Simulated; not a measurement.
# O2, a composed functional: a self-consistent calculation at fixed positions

Program: an electronic-structure code (development build), plane waves with its own PAW datasets. The system is an isolated atom, molecule or cluster in a periodic box.

## Input

Lengths are in Å, energies in eV and positions fractional. Keys for the starting density, mixing and convergence are left out.

```yaml
crystal:
  lattice:
    - [9.487102, 0.0, 0.0]
    - [0.0, 8.958976, 0.0]
    - [0.0, 0.0, 12.195821]
  atoms:
    - { symbol: O, position: [0.366559, 0.507453, 0.999124] }
    - { symbol: O, position: [0.258637, 0.439958, 0.891464] }
kpoints:
  mp_grid: { grid: [1, 1, 1], shift: [0.0, 0.0, 0.0] }
magnetization:
  spin_polarized: false
scf:
  occupations: { method: gaussian, width: 0.2718 }
  lower_state_search: "off"
hamiltonian:
  pseudopotentials: { kind: paw }
  xc: { exchange: slater, correlation: pbe }
basis:
  ecutwfc: 420
```

## Result

- Free energy: -1083.7021 eV per cell, -541.8511 eV per atom (its zero depends on the PAW datasets)
- Energy extrapolated to zero smearing: -1083.5488 eV per cell
- Valence electrons: 12
- k-points at the start of the run: 1
- Spin: not polarised

Electrons near each atom are the smooth valence density's integral over a sphere (radii in Å: O 0.95). The spheres may overlap, only waves up to 11 Å⁻¹ are summed, and the values aren't ionic charges.

| Atom | Electrons |
|---|---|
| O 1 | 5.05 |
| O 2 | 5.05 |

Long-wave Fourier components of the smooth valence density, as its integral over the cell times exp(-iG·r), in electrons:

| h k l | d, Å | Re | Im |
|---|---|---|---|
| 0 0 1 | 12.196 | 10.4 | 3.73 |
| 1 0 0 | 9.487 | -4.17 | -10.1 |
| 0 1 0 | 8.959 | -11.1 | -1.84 |
| 1 0 1 | 7.488 | -0.44 | -8.82 |
| 1 0 -1 | 7.488 | -7.56 | -8.33 |
| 0 1 1 | 7.220 | -8.37 | -4.67 |
| 0 1 -1 | 7.220 | -10.9 | 1.97 |
| 1 1 0 | 6.514 | 2.13 | 9.19 |
| 1 -1 0 | 6.514 | 5.80 | 9.27 |
| 0 0 2 | 6.098 | 6.61 | 5.43 |
| 1 1 1 | 5.745 | -0.79 | 6.82 |
| 1 1 -1 | 5.745 | 5.69 | 8.85 |
| 1 -1 1 | 5.745 | 2.06 | 9.42 |
| 1 -1 -1 | 5.745 | 8.26 | 6.52 |

This state isn't known to be the ground state.
